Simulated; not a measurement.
# Ag2O2Ni, PBE: a self-consistent calculation at fixed positions

Program: an electronic-structure code (development build), plane waves with its own PAW datasets. The cell is strained, with displaced atoms. It was generated, and needn't be a real material.

## Input

Lengths are in Å, energies in eV and positions fractional. Keys for the starting density, mixing and convergence are left out.

```yaml
crystal:
  lattice:
    - [2.958831, -0.006253, -0.019978]
    - [-1.484831, 2.573827, -0.012674]
    - [-1.536261, 0.787929, 8.10524]
  atoms:
    - { symbol: Ag, position: [0.178199, 0.692463, 0.625899] }
    - { symbol: Ag, position: [0.742779, 0.162575, 0.34792] }
    - { symbol: O, position: [0.395204, 0.603657, 0.117002] }
    - { symbol: O, position: [0.565091, 0.418169, 0.90217] }
    - { symbol: Ni, position: [0.977131, 0.931334, 0.981325] }
kpoints:
  mp_grid: { grid: [7, 7, 3], shift: [0.5, 0.5, 0.5] }
magnetization:
  spin_polarized: true
scf:
  occupations: { method: gaussian, width: 0.0248 }
hamiltonian:
  pseudopotentials: { kind: paw }
  xc: pbe
basis:
  ecutwfc: 420
```

## Result

- Free energy: -22150.6981 eV per cell, -4430.1396 eV per atom (its zero depends on the PAW datasets)
- Energy extrapolated to zero smearing: -22150.6978 eV per cell
- Valence electrons: 68
- k-points at the start of the run: 74
- Spin: collinear
- Total spin moment of the cell: about -0.7 μB

Electrons near each atom are the smooth valence density's integral over a sphere (radii in Å: Ag 1.40, O 0.95, Ni 1.38). The spheres may overlap, only waves up to 11 Å⁻¹ are summed, and the values aren't ionic charges. The spin moments are the program's own, from other spheres that don't overlap.

| Atom | Electrons | Spin moment, μB |
|---|---|---|
| Ag 1 | 18.00 | -0.01 |
| Ag 2 | 18.00 | -0.01 |
| O 3 | 5.57 | -0.11 |
| O 4 | 5.90 | -0.07 |
| Ni 5 | 19.45 | -0.37 |

Long-wave Fourier components of the smooth valence density, as the integral over the cell of the density times exp(-iG·r), in electrons:

| h k l | d, Å | Re | Im |
|---|---|---|---|
| 0 0 1 | 8.101 | 3.17 | -0.43 |
| 0 0 2 | 4.051 | 11.8 | 2.37 |
| 0 0 3 | 2.700 | 27.9 | 9.94 |
| 0 1 0 | 2.561 | 6.61 | 6.54 |
| 1 -1 -1 | 2.556 | 18.0 | -7.78 |
| 1 0 0 | 2.540 | 9.88 | 2.06 |
| 1 0 -1 | 2.515 | -9.29 | -3.31 |
| 1 -1 0 | 2.512 | -5.32 | 1.45 |
| 0 1 1 | 2.506 | -7.22 | -2.50 |
| 0 1 -1 | 2.382 | 17.5 | 9.05 |
| 1 -1 -2 | 2.369 | 13.4 | -11.0 |
| 1 0 1 | 2.341 | 16.1 | 6.65 |
| 1 0 -2 | 2.284 | 31.9 | 1.05 |
| 1 -1 1 | 2.269 | 33.8 | -3.16 |

This state isn't known to be the ground state.
